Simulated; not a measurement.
# ZrNi3, a composed functional: a self-consistent calculation at fixed positions

Program: an electronic-structure code (development build), plane waves with its own PAW datasets. The cell is a known structure type with other elements put in, at an estimated volume. It was generated, and needn't be a real material.

## Input

Lengths are in Å, energies in eV and positions fractional. Keys for the starting density, mixing and convergence are left out.

```yaml
crystal:
  lattice:
    - [3.740532, 0.0, 0.0]
    - [0.0, 3.740532, 0.0]
    - [0.0, 0.0, 3.740532]
  atoms:
    - { symbol: Zr, position: [0.0, 0.0, 0.0] }
    - { symbol: Ni, position: [0.0, 0.5, 0.5] }
    - { symbol: Ni, position: [0.5, 0.0, 0.5] }
    - { symbol: Ni, position: [0.5, 0.5, 0.0] }
kpoints:
  mp_grid: { grid: [5, 5, 5], shift: [0.0, 0.0, 0.0] }
magnetization:
  spin_polarized: false
scf:
  occupations: { method: fermi_dirac }
  lower_state_search: "off"
hamiltonian:
  pseudopotentials: { kind: paw }
  xc: { exchange: slater, correlation: lyp }
basis:
  ecutwfc: 420
```

## Result

- Free energy: -21263.1923 eV per cell, -5315.7981 eV per atom (its zero depends on the PAW datasets)
- Energy extrapolated to zero smearing: -21263.1807 eV per cell
- Valence electrons: 66
- k-points at the start of the run: 10
- Spin: not polarised

Electrons near each atom are the smooth valence density's integral over a sphere (radii in Å: Zr 1.40, Ni 1.38). The spheres may overlap, only waves up to 11 Å⁻¹ are summed, and the values aren't ionic charges.

| Atom | Electrons |
|---|---|
| Zr 1 | 10.27 |
| Ni 2 | 17.83 |
| Ni 3 | 17.83 |
| Ni 4 | 17.83 |

Long-wave Fourier components of the smooth valence density, as the integral over the cell of the density times exp(-iG·r), in electrons:

| h k l | d, Å | Re | Im |
|---|---|---|---|
| 0 0 1 | 3.740 | -7.54 | 0.00 |
| 0 1 0 | 3.740 | -7.54 | 0.00 |
| 1 0 0 | 3.740 | -7.54 | 0.00 |
| 0 1 1 | 2.645 | -7.69 | 0.00 |
| 0 1 -1 | 2.645 | -7.69 | 0.00 |
| 1 0 1 | 2.645 | -7.69 | 0.00 |
| 1 0 -1 | 2.645 | -7.69 | 0.00 |
| 1 1 0 | 2.645 | -7.69 | 0.00 |
| 1 -1 0 | 2.645 | -7.69 | 0.00 |
| 1 1 1 | 2.160 | 36.8 | 0.00 |
| 1 1 -1 | 2.160 | 36.8 | 0.00 |
| 1 -1 1 | 2.160 | 36.8 | 0.00 |
| 1 -1 -1 | 2.160 | 36.8 | 0.00 |
| 0 0 2 | 1.870 | 32.2 | 0.00 |

This state isn't known to be the ground state. Spin polarisation was switched off, and a magnetic state may lie much lower.
